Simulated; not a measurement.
# Gd2Rh2, a composed functional: a self-consistent calculation at fixed positions

Program: an electronic-structure code (development build), plane waves with its own PAW datasets. The cell is a crystal's, with a point defect. It was generated, and needn't be a real material.

## Input

Lengths are in Å, energies in eV and positions fractional. Keys for the starting density, mixing and convergence are left out.

```yaml
crystal:
  lattice:
    - [3.575405, -0.06449, -3.561662]
    - [0.014924, 3.618103, 0.079414]
    - [3.364409, 0.094338, 3.350666]
  atoms:
    - { symbol: Gd, position: [0.995607, 0.992424, 0.004397] }
    - { symbol: Rh, position: [0.499866, 0.995701, 0.495101] }
    - { symbol: Rh, position: [0.002382, 0.470886, 0.489645] }
    - { symbol: Gd, position: [0.502774, 0.512168, 0.999177] }
kpoints:
  mp_grid: { grid: [4, 5, 4], shift: [0.5, 0.5, 0.0] }
magnetization:
  spin_polarized: false
scf:
  occupations: { method: fermi_dirac }
  lower_state_search: "off"
hamiltonian:
  pseudopotentials: { kind: paw }
  xc: { exchange: { b88: 0.18, rpw86: 0.82 }, correlation: pbe }
basis:
  ecutwfc: 420
```

## Result

- Free energy: -31650.4896 eV per cell, -7912.6224 eV per atom (its zero depends on the PAW datasets)
- Energy extrapolated to zero smearing: -31649.7974 eV per cell
- Valence electrons: 70
- k-points at the start of the run: 40
- Spin: not polarised

Electrons near each atom are the smooth valence density's integral over a sphere (radii in Å: Gd 1.40, Rh 1.40). The spheres may overlap, only waves up to 11 Å⁻¹ are summed, and the values aren't ionic charges.

| Atom | Electrons |
|---|---|
| Gd 1 | 16.02 |
| Rh 2 | 16.02 |
| Rh 3 | 16.02 |
| Gd 4 | 16.01 |

Long-wave Fourier components of the smooth valence density, as its integral over the cell times exp(-iG·r), in electrons:

| h k l | d, Å | Re | Im |
|---|---|---|---|
| 1 0 0 | 5.045 | -0.01 | 0.43 |
| 0 0 1 | 4.746 | 0.05 | -1.67 |
| 0 1 0 | 3.615 | 0.22 | -0.39 |
| 1 0 1 | 3.465 | 0.01 | -0.07 |
| 1 0 -1 | 3.449 | 0.02 | 1.52 |
| 1 -1 0 | 2.975 | -0.18 | 2.78 |
| 0 1 1 | 2.930 | -0.28 | 2.92 |
| 1 1 0 | 2.904 | -0.30 | -2.23 |
| 0 1 -1 | 2.824 | -0.06 | 2.80 |
| 1 -1 -1 | 2.554 | 36.0 | -2.36 |
| 2 0 0 | 2.523 | 36.0 | -0.08 |
| 1 1 1 | 2.515 | 35.4 | 2.26 |
| 1 -1 1 | 2.489 | 35.2 | -0.98 |
| 1 1 -1 | 2.441 | 34.4 | 0.89 |

This state isn't known to be the ground state.
